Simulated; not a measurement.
# SPdBr3, a composed functional: a self-consistent calculation at fixed positions

Program: an electronic-structure code (development build), plane waves with its own PAW datasets. The cell is a known structure type with other elements put in, then strained and with its atoms displaced. It was generated, and needn't be a real material.

## Input

Lengths are in Å, energies in eV and positions fractional. Keys for the starting density, mixing and convergence are left out.

```yaml
crystal:
  lattice:
    - [5.472807, 0.169251, 0.033112]
    - [0.169251, 5.528109, 0.021581]
    - [0.033112, 0.021581, 5.195508]
  atoms:
    - { symbol: S, position: [0.999382, 0.985569, 0.010445] }
    - { symbol: Pd, position: [0.472597, 0.485572, 0.531135] }
    - { symbol: Br, position: [0.009996, 0.486727, 0.487303] }
    - { symbol: Br, position: [0.508765, 0.977336, 0.471044] }
    - { symbol: Br, position: [0.48663, 0.500715, 0.997009] }
kpoints:
  mp_grid: { grid: [2, 2, 2], shift: [0, 0, 0] }
magnetization:
  spin_polarized: false
scf:
  occupations: { method: fermi_dirac, width: 0.0212 }
hamiltonian:
  pseudopotentials: { kind: paw }
  xc: { preset: r2scan0, exx: 0.112 }
basis:
  ecutwfc: 500
```

## Result

The hybrid ran on the mesh above. Its free energy and density were then corrected to a 4×3×4 mesh, by adding the change that an r2SCAN run showed between the two meshes.

- Free energy: -16264.9178 eV per cell, -3252.9836 eV per atom (its zero depends on the PAW datasets)
- Valence electrons: 45
- k-points at the start of the run: 8
- Spin: not polarised

Electrons near each atom are the smooth valence density's integral over a sphere (radii in Å: S 1.32, Pd 1.40, Br 1.40). The spheres may overlap, only waves up to 11 Å⁻¹ are summed, and the values aren't ionic charges.

| Atom | Electrons |
|---|---|
| S 1 | 4.63 |
| Pd 2 | 16.99 |
| Br 3 | 5.91 |
| Br 4 | 5.88 |
| Br 5 | 6.02 |

Long-wave Fourier components of the smooth valence density, as its integral over the cell times exp(-iG·r), in electrons:

| h k l | d, Å | Re | Im |
|---|---|---|---|
| 0 1 0 | 5.520 | -16.2 | -0.64 |
| 1 0 0 | 5.465 | -15.9 | -3.14 |
| 0 0 1 | 5.195 | -15.4 | 1.45 |
| 1 1 0 | 4.009 | 12.6 | 3.81 |
| 0 1 1 | 3.797 | 12.8 | -2.03 |
| 1 0 1 | 3.788 | 12.7 | -0.50 |
| 1 -1 0 | 3.770 | 12.8 | 2.52 |
| 0 1 -1 | 3.769 | 12.1 | 4.58 |
| 1 0 -1 | 3.743 | 11.7 | 4.47 |
| 1 1 1 | 3.196 | -0.24 | 0.70 |
| 1 1 -1 | 3.152 | 0.96 | -5.21 |
| 1 -1 1 | 3.056 | -0.56 | 1.02 |
| 1 -1 -1 | 3.046 | -0.44 | -4.81 |
| 0 2 0 | 2.760 | 19.6 | 3.35 |

This state isn't known to be the ground state.
